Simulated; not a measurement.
# Ge2BIn4, r2SCAN: a self-consistent calculation at fixed positions

Program: an electronic-structure code (development build), plane waves with its own PAW datasets. The cell is a known structure type with other elements put in, at an estimated volume. It was generated, and needn't be a real material.

## Input

Lengths are in Å, energies in eV and positions fractional. Keys for the starting density, mixing and convergence are left out.

```yaml
crystal:
  lattice:
    - [5.30719, 0.0, 0.0]
    - [-2.653595, 4.596169, 0.0]
    - [-2.653595, 1.532056, 7.266042]
  atoms:
    - { symbol: Ge, position: [0.40695, 0.59305, 0.22085] }
    - { symbol: Ge, position: [0.26645, 0.73355, 0.79935] }
    - { symbol: B, position: [0.1244, 0.8756, 0.3732] }
    - { symbol: In, position: [0.836, 0.164, 0.508] }
    - { symbol: In, position: [0.7006, 0.2994, 0.1018] }
    - { symbol: In, position: [0.9967, 0.0033, 0.9901] }
    - { symbol: In, position: [0.541, 0.459, 0.623] }
kpoints:
  mp_grid: { grid: [4, 4, 3], shift: [0.0, 0.0, 0.0] }
magnetization:
  spin_polarized: false
scf:
  occupations: { method: fermi_dirac, width: 0.0174 }
  lower_state_search: "off"
hamiltonian:
  pseudopotentials: { kind: paw }
  xc: r2scan
basis:
  ecutwfc: 500
```

## Result

- Free energy: -31204.1654 eV per cell, -4457.7379 eV per atom (its zero depends on the PAW datasets)
- Energy extrapolated to zero smearing: -31204.1632 eV per cell
- Valence electrons: 83
- k-points at the start of the run: 17
- Spin: not polarised

Electrons near each atom are the smooth valence density's integral over a sphere (radii in Å: Ge 1.40, B 1.15, In 1.40). The spheres may overlap, only waves up to 11 Å⁻¹ are summed, and the values aren't ionic charges.

| Atom | Electrons |
|---|---|
| Ge 1 | 12.56 |
| Ge 2 | 12.47 |
| B 3 | 1.99 |
| In 4 | 11.33 |
| In 5 | 11.39 |
| In 6 | 11.30 |
| In 7 | 11.32 |

Long-wave Fourier components of the smooth valence density, as its integral over the cell times exp(-iG·r), in electrons:

| h k l | d, Å | Re | Im |
|---|---|---|---|
| 0 0 1 | 7.266 | 5.48 | 0.18 |
| 1 -1 -1 | 4.497 | -7.00 | -1.25 |
| 0 1 0 | 4.497 | -6.99 | -1.29 |
| 1 0 0 | 4.497 | -6.99 | 1.29 |
| 0 1 1 | 4.235 | -1.01 | 9.34 |
| 1 0 -1 | 4.235 | -1.01 | -9.34 |
| 1 -1 0 | 4.235 | -1.02 | 9.34 |
| 0 0 2 | 3.633 | 1.46 | -12.9 |
| 1 -1 -2 | 3.513 | 11.6 | 2.32 |
| 0 1 -1 | 3.513 | 11.6 | 2.30 |
| 1 0 1 | 3.513 | 11.6 | -2.30 |
| 1 -1 1 | 3.163 | 4.95 | -8.38 |
| 0 1 2 | 3.163 | 4.93 | -8.40 |
| 1 0 -2 | 3.163 | 4.93 | 8.40 |

This state isn't known to be the ground state.
